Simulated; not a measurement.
# Sr3V2O8, a composed functional: a self-consistent calculation at fixed positions

Program: an electronic-structure code (development build), plane waves with its own PAW datasets. The cell is strained, with displaced atoms. It was generated, and needn't be a real material.

## Input

Lengths are in Å, energies in eV and positions fractional. Keys for the starting density, mixing and convergence are left out.

```yaml
crystal:
  lattice:
    - [2.627006, 1.57775254, 6.3061743]
    - [-2.89084349, 1.47742761, 6.44115711]
    - [-0.21880276, -3.38939649, 6.45461511]
  atoms:
    - { symbol: Sr, position: [0.00036471, 0.98949704, 0.00816234] }
    - { symbol: Sr, position: [0.79971572, 0.79280087, 0.79614078] }
    - { symbol: Sr, position: [0.20038936, 0.2008977, 0.196762] }
    - { symbol: V, position: [0.58609259, 0.60103468, 0.59978558] }
    - { symbol: V, position: [0.40394889, 0.39756726, 0.39947578] }
    - { symbol: O, position: [0.66685105, 0.68372487, 0.66651459] }
    - { symbol: O, position: [0.32200215, 0.32499422, 0.31762158] }
    - { symbol: O, position: [0.7300927, 0.23862844, 0.73052253] }
    - { symbol: O, position: [0.72928371, 0.72664404, 0.23628949] }
    - { symbol: O, position: [0.25677859, 0.7243762, 0.72074777] }
    - { symbol: O, position: [0.26606328, 0.767122, 0.26630722] }
    - { symbol: O, position: [0.75360055, 0.27073155, 0.26836495] }
    - { symbol: O, position: [0.27388915, 0.26431624, 0.76736307] }
kpoints:
  mp_grid: { grid: [4, 4, 4], shift: [0.5, 0.0, 0.5] }
magnetization:
  spin_polarized: false
scf:
  occupations: { method: fermi_dirac }
  lower_state_search: "off"
hamiltonian:
  pseudopotentials: { kind: paw }
  xc: { exchange: { rpbe: 0.38, pbe: 0.62 }, correlation: pbesol }
basis:
  ecutwfc: 420
```

## Result

- Free energy: -21067.4324 eV per cell, -1620.5717 eV per atom (its zero depends on the PAW datasets)
- Energy extrapolated to zero smearing: -21067.4324 eV per cell
- Valence electrons: 104
- k-points at the start of the run: 32
- Spin: not polarised

Electrons near each atom are the smooth valence density's integral over a sphere (radii in Å: Sr 1.40, V 1.40, O 0.95). The spheres may overlap, only waves up to 11 Å⁻¹ are summed, and the values aren't ionic charges.

| Atom | Electrons |
|---|---|
| Sr 1 | 8.10 |
| Sr 2 | 8.08 |
| Sr 3 | 8.11 |
| V 4 | 16.74 |
| V 5 | 15.81 |
| O 6 | 6.07 |
| O 7 | 5.98 |
| O 8 | 5.78 |
| O 9 | 5.73 |
| O 10 | 5.96 |
| O 11 | 5.75 |
| O 12 | 5.82 |
| O 13 | 5.71 |

Long-wave Fourier components of the smooth valence density, as its integral over the cell times exp(-iG·r), in electrons:

| h k l | d, Å | Re | Im |
|---|---|---|---|
| 1 1 1 | 6.392 | 1.80 | 0.39 |
| 0 0 1 | 4.797 | -12.4 | -0.64 |
| 1 0 0 | 4.662 | -14.2 | -0.68 |
| 0 1 0 | 4.627 | -12.4 | 0.51 |
| 0 1 1 | 4.456 | 6.28 | -0.90 |
| 1 1 0 | 4.316 | 7.18 | -0.05 |
| 1 0 1 | 4.203 | 7.68 | -1.30 |
| 1 1 2 | 3.488 | -16.9 | -1.48 |
| 1 2 1 | 3.414 | -16.1 | -0.73 |
| 2 1 1 | 3.322 | -15.4 | -1.25 |
| 2 2 2 | 3.196 | -21.1 | -0.21 |
| 1 2 2 | 3.106 | 19.9 | 1.41 |
| 2 2 1 | 2.977 | 20.6 | 1.82 |
| 2 1 2 | 2.943 | 19.4 | 0.77 |

This state isn't known to be the ground state.
